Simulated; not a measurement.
# Cr4Si2O8, a composed functional: a self-consistent calculation at fixed positions

Program: an electronic-structure code (development build), plane waves with its own PAW datasets. The cell is strained, with displaced atoms. It was generated, and needn't be a real material.

## Input

Lengths are in Å, energies in eV and positions fractional. Keys for the starting density, mixing and convergence are left out.

```yaml
crystal:
  lattice:
    - [-2.93129, 0.180178, 5.020005]
    - [3.039672, 0.130514, 5.084426]
    - [2.936841, 5.574099, 0.213078]
  atoms:
    - { symbol: Cr, position: [0.458193, 0.509508, 0.249669] }
    - { symbol: Cr, position: [0.760616, 0.769824, 0.251168] }
    - { symbol: Cr, position: [0.528405, 0.508373, 0.739847] }
    - { symbol: Cr, position: [0.238396, 0.219153, 0.755174] }
    - { symbol: Si, position: [0.13359, 0.131365, 0.237113] }
    - { symbol: Si, position: [0.872735, 0.877248, 0.74906] }
    - { symbol: O, position: [0.316181, 0.155685, 0.085583] }
    - { symbol: O, position: [0.148813, 0.324888, 0.395207] }
    - { symbol: O, position: [0.24605, 0.785325, 0.403404] }
    - { symbol: O, position: [0.769481, 0.260879, 0.096453] }
    - { symbol: O, position: [0.682413, 0.849082, 0.905182] }
    - { symbol: O, position: [0.866848, 0.679638, 0.592725] }
    - { symbol: O, position: [0.738788, 0.234953, 0.583143] }
    - { symbol: O, position: [0.21615, 0.750071, 0.890214] }
kpoints:
  mp_grid: { grid: [4, 4, 3], shift: [0.5, 0.0, 0.5] }
magnetization:
  spin_polarized: false
scf:
  occupations: { method: fermi_dirac }
  lower_state_search: "off"
hamiltonian:
  pseudopotentials: { kind: paw }
  xc: { exchange: { rpw86: 0.76, pbe: 0.24 }, correlation: lyp }
basis:
  ecutwfc: 420
```

## Result

- Free energy: -19457.2393 eV per cell, -1389.8028 eV per atom (its zero depends on the PAW datasets)
- Energy extrapolated to zero smearing: -19456.8427 eV per cell
- Valence electrons: 112
- k-points at the start of the run: 24
- Spin: not polarised

Electrons near each atom are the smooth valence density's integral over a sphere (radii in Å: Cr 1.40, Si 1.40, O 0.95). The spheres may overlap, only waves up to 11 Å⁻¹ are summed, and the values aren't ionic charges.

| Atom | Electrons |
|---|---|
| Cr 1 | 13.22 |
| Cr 2 | 13.27 |
| Cr 3 | 13.21 |
| Cr 4 | 13.25 |
| Si 5 | 6.05 |
| Si 6 | 5.99 |
| O 7 | 5.89 |
| O 8 | 5.74 |
| O 9 | 5.78 |
| O 10 | 5.70 |
| O 11 | 5.82 |
| O 12 | 5.76 |
| O 13 | 5.76 |
| O 14 | 5.77 |

Long-wave Fourier components of the smooth valence density, as its integral over the cell times exp(-iG·r), in electrons:

| h k l | d, Å | Re | Im |
|---|---|---|---|
| 0 0 1 | 5.590 | -0.45 | -0.14 |
| 1 1 0 | 5.044 | -0.02 | -0.46 |
| 0 1 1 | 4.737 | 16.9 | 0.10 |
| 1 0 0 | 4.715 | -14.1 | -1.28 |
| 0 1 0 | 4.676 | -13.7 | 1.21 |
| 1 0 -1 | 4.550 | -12.2 | -0.60 |
| 1 1 1 | 3.868 | -0.36 | -0.07 |
| 1 1 -1 | 3.632 | -3.40 | -0.79 |
| 1 0 1 | 3.076 | -0.42 | -0.61 |
| 0 1 2 | 3.051 | 0.50 | -0.30 |
| 0 1 -1 | 3.003 | -1.20 | -1.69 |
| 1 -1 -1 | 2.985 | -5.42 | 0.47 |
| 1 0 -2 | 2.941 | 0.09 | 0.48 |
| 1 2 1 | 2.893 | -24.6 | -1.07 |

This state isn't known to be the ground state.
